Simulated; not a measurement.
# Sn4Nd2Ni4, LDA: a self-consistent calculation at fixed positions

Program: an electronic-structure code (development build), plane waves with its own PAW datasets. The cell is strained, with displaced atoms. It was generated, and needn't be a real material.

## Input

Lengths are in Å, energies in eV and positions fractional. Keys for the starting density, mixing and convergence are left out.

```yaml
crystal:
  lattice:
    - [-2.266347, 2.26947, 5.202686]
    - [4.535793, -0.000599, 0.001612]
    - [2.265148, 6.805533, -5.201955]
  atoms:
    - { symbol: Sn, position: [0.077545, 0.364992, 0.328107] }
    - { symbol: Sn, position: [0.573364, 0.33714, 0.808386] }
    - { symbol: Sn, position: [0.451832, 0.696911, 0.177254] }
    - { symbol: Sn, position: [0.942227, 0.660441, 0.707672] }
    - { symbol: Nd, position: [0.99529, 0.953679, 0.019216] }
    - { symbol: Nd, position: [0.445091, 0.99107, 0.501333] }
    - { symbol: Ni, position: [0.107278, 0.219401, 0.628669] }
    - { symbol: Ni, position: [0.680143, 0.286619, 0.117268] }
    - { symbol: Ni, position: [0.361939, 0.721538, 0.891765] }
    - { symbol: Ni, position: [0.86605, 0.754958, 0.364092] }
kpoints:
  mp_grid: { grid: [3, 4, 2], shift: [0.0, 0.5, 0.0] }
magnetization:
  spin_polarized: false
scf:
  occupations: { method: fermi_dirac }
  lower_state_search: "off"
hamiltonian:
  pseudopotentials: { kind: paw }
  xc: lda
basis:
  ecutwfc: 420
```

## Result

- Free energy: -60898.9955 eV per cell, -6089.8996 eV per atom (its zero depends on the PAW datasets)
- Energy extrapolated to zero smearing: -60898.2695 eV per cell
- Valence electrons: 156
- k-points at the start of the run: 12
- Spin: not polarised

Electrons near each atom are the smooth valence density's integral over a sphere (radii in Å: Sn 1.40, Nd 1.40, Ni 1.38). The spheres may overlap, only waves up to 11 Å⁻¹ are summed, and the values aren't ionic charges.

| Atom | Electrons |
|---|---|
| Sn 1 | 12.54 |
| Sn 2 | 12.53 |
| Sn 3 | 12.52 |
| Sn 4 | 12.56 |
| Nd 5 | 11.45 |
| Nd 6 | 11.47 |
| Ni 7 | 17.58 |
| Ni 8 | 17.58 |
| Ni 9 | 17.59 |
| Ni 10 | 17.52 |

Long-wave Fourier components of the smooth valence density, as its integral over the cell times exp(-iG·r), in electrons:

| h k l | d, Å | Re | Im |
|---|---|---|---|
| 0 0 1 | 8.318 | 3.72 | -1.14 |
| 1 0 0 | 5.512 | 6.49 | 1.39 |
| 1 0 -1 | 5.203 | -43.0 | 6.63 |
| 1 0 1 | 4.160 | -6.95 | 4.63 |
| 0 1 0 | 4.159 | -6.15 | 5.48 |
| 0 0 2 | 4.159 | -8.75 | -0.64 |
| 1 -1 -1 | 4.157 | -21.5 | -0.28 |
| 0 1 1 | 3.982 | -1.34 | 5.70 |
| 1 -1 0 | 3.982 | -1.44 | -2.43 |
| 1 0 -2 | 3.783 | -9.43 | -3.92 |
| 0 1 -1 | 3.503 | -10.6 | 4.70 |
| 1 -1 -2 | 3.501 | -2.85 | 2.09 |
| 1 -1 1 | 3.208 | -9.36 | 1.96 |
| 0 1 2 | 3.208 | -9.24 | -5.99 |

This state isn't known to be the ground state.
